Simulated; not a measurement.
# Pa, r2SCAN: a self-consistent calculation at fixed positions

Program: an electronic-structure code (development build), plane waves with its own PAW datasets. The cell is a known structure type with other elements put in, at an estimated volume. It was generated, and needn't be a real material.

## Input

Lengths are in Å, energies in eV and positions fractional. Keys for the starting density, mixing and convergence are left out.

```yaml
crystal:
  lattice:
    - [0.0, 2.338227, 2.338227]
    - [2.338227, 0.0, 2.338227]
    - [2.338227, 2.338227, 0.0]
  atoms:
    - { symbol: Pa, position: [0.0, 0.0, 0.0] }
kpoints:
  mp_grid: { grid: [7, 7, 7], shift: [0.0, 0.0, 0.0] }
magnetization:
  spin_polarized: false
scf:
  occupations: { method: fermi_dirac }
  lower_state_search: "off"
hamiltonian:
  pseudopotentials: { kind: paw }
  xc: r2scan
basis:
  ecutwfc: 500
```

## Result

- Free energy: -13657.5066 eV per cell, -13657.5066 eV per atom (its zero depends on the PAW datasets)
- Energy extrapolated to zero smearing: -13657.4652 eV per cell
- Valence electrons: 13
- k-points at the start of the run: 20
- Spin: not polarised

Electrons near each atom are the smooth valence density's integral over a sphere (radii in Å: Pa 1.40). The spheres may overlap, only waves up to 11 Å⁻¹ are summed, and the values aren't ionic charges.

| Atom | Electrons |
|---|---|
| Pa 1 | 9.94 |

Long-wave Fourier components of the smooth valence density, as its integral over the cell times exp(-iG·r), in electrons:

| h k l | d, Å | Re | Im |
|---|---|---|---|
| 0 1 0 | 2.700 | 3.72 | 0.00 |
| 1 0 0 | 2.700 | 3.72 | 0.00 |
| 1 1 1 | 2.700 | 3.72 | 0.00 |
| 0 0 1 | 2.700 | 3.72 | 0.00 |
| 0 1 1 | 2.338 | 2.59 | 0.00 |
| 1 0 1 | 2.338 | 2.59 | 0.00 |
| 1 1 0 | 2.338 | 2.59 | 0.00 |
| 1 1 2 | 1.653 | 0.66 | 0.00 |
| 1 -1 0 | 1.653 | 0.66 | 0.00 |
| 0 1 -1 | 1.653 | 0.66 | 0.00 |
| 1 0 -1 | 1.653 | 0.66 | 0.00 |
| 1 2 1 | 1.653 | 0.66 | 0.00 |
| 2 1 1 | 1.653 | 0.66 | 0.00 |
| 0 2 0 | 1.350 | -0.10 | 0.00 |

This state isn't known to be the ground state.
